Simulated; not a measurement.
# O6Na2H6, PBE: a self-consistent calculation at fixed positions

Program: an electronic-structure code (development build), plane waves with its own PAW datasets. The cell is a crystal's, with a point defect. It was generated, and needn't be a real material.

## Input

Lengths are in Å, energies in eV and positions fractional. Keys for the starting density, mixing and convergence are left out.

```yaml
crystal:
  lattice:
    - [2.698536, 5.068408, 0.03182]
    - [-2.84533, 5.153159, -0.002487]
    - [0.027976, 0.013811, 4.665891]
  atoms:
    - { symbol: O, position: [0.319893, 0.726604, 0.264612] }
    - { symbol: O, position: [0.993447, 0.276252, 0.222272] }
    - { symbol: O, position: [0.707538, 0.989184, 0.25517] }
    - { symbol: O, position: [0.711731, 0.261838, 0.76358] }
    - { symbol: O, position: [0.03961, 0.69069, 0.718304] }
    - { symbol: O, position: [0.280923, 0.03506, 0.717117] }
    - { symbol: Na, position: [0.328052, 0.335024, 0.008711] }
    - { symbol: Na, position: [0.655669, 0.669056, 0.004811] }
    - { symbol: H, position: [0.345271, 0.814931, 0.410211] }
    - { symbol: H, position: [0.859981, 0.323986, 0.390324] }
    - { symbol: H, position: [0.791136, 0.855315, 0.403478] }
    - { symbol: H, position: [0.630824, 0.212134, 0.593236] }
    - { symbol: H, position: [0.145315, 0.667336, 0.587126] }
    - { symbol: H, position: [0.198246, 0.144317, 0.582405] }
kpoints:
  mp_grid: { grid: [4, 4, 4], shift: [0.5, 0.0, 0.5] }
magnetization:
  spin_polarized: false
scf:
  occupations: { method: fermi_dirac }
hamiltonian:
  pseudopotentials: { kind: paw }
  xc: pbe
total_charge: 2
basis:
  ecutwfc: 420
```

## Result

- Free energy: -6461.3984 eV per cell, -461.5285 eV per atom (its zero depends on the PAW datasets)
- Energy extrapolated to zero smearing: -6461.1225 eV per cell
- Valence electrons: 58
- k-points at the start of the run: 32
- Spin: not polarised

Electrons near each atom are the smooth valence density's integral over a sphere (radii in Å: O 0.95, Na 1.40, H 0.66). The spheres may overlap, only waves up to 11 Å⁻¹ are summed, and the values aren't ionic charges.

| Atom | Electrons |
|---|---|
| O 1 | 5.54 |
| O 2 | 5.43 |
| O 3 | 5.48 |
| O 4 | 5.38 |
| O 5 | 5.64 |
| O 6 | 5.61 |
| Na 7 | 8.37 |
| Na 8 | 8.38 |
| H 9 | 1.20 |
| H 10 | 0.92 |
| H 11 | 1.06 |
| H 12 | 0.86 |
| H 13 | 1.54 |
| H 14 | 1.44 |

Long-wave Fourier components of the smooth valence density, as its integral over the cell times exp(-iG·r), in electrons:

| h k l | d, Å | Re | Im |
|---|---|---|---|
| 1 1 0 | 5.109 | -1.85 | -0.80 |
| 0 1 0 | 4.933 | -0.44 | -1.02 |
| 1 0 0 | 4.812 | -2.98 | -1.38 |
| 0 0 1 | 4.666 | 10.6 | -0.86 |
| 1 1 1 | 3.456 | -9.82 | -0.99 |
| 1 1 -1 | 3.435 | -3.60 | -1.13 |
| 0 1 -1 | 3.403 | -10.3 | -1.67 |
| 0 1 1 | 3.376 | -6.23 | -2.70 |
| 1 0 1 | 3.373 | -5.19 | 2.94 |
| 1 0 -1 | 3.327 | -9.22 | 0.23 |
| 1 2 0 | 2.941 | 1.06 | -0.16 |
| 2 1 0 | 2.864 | 0.82 | 1.83 |
| 1 -1 0 | 2.771 | 0.63 | 2.31 |
| 2 2 0 | 2.554 | -14.1 | -0.93 |

This state isn't known to be the ground state.
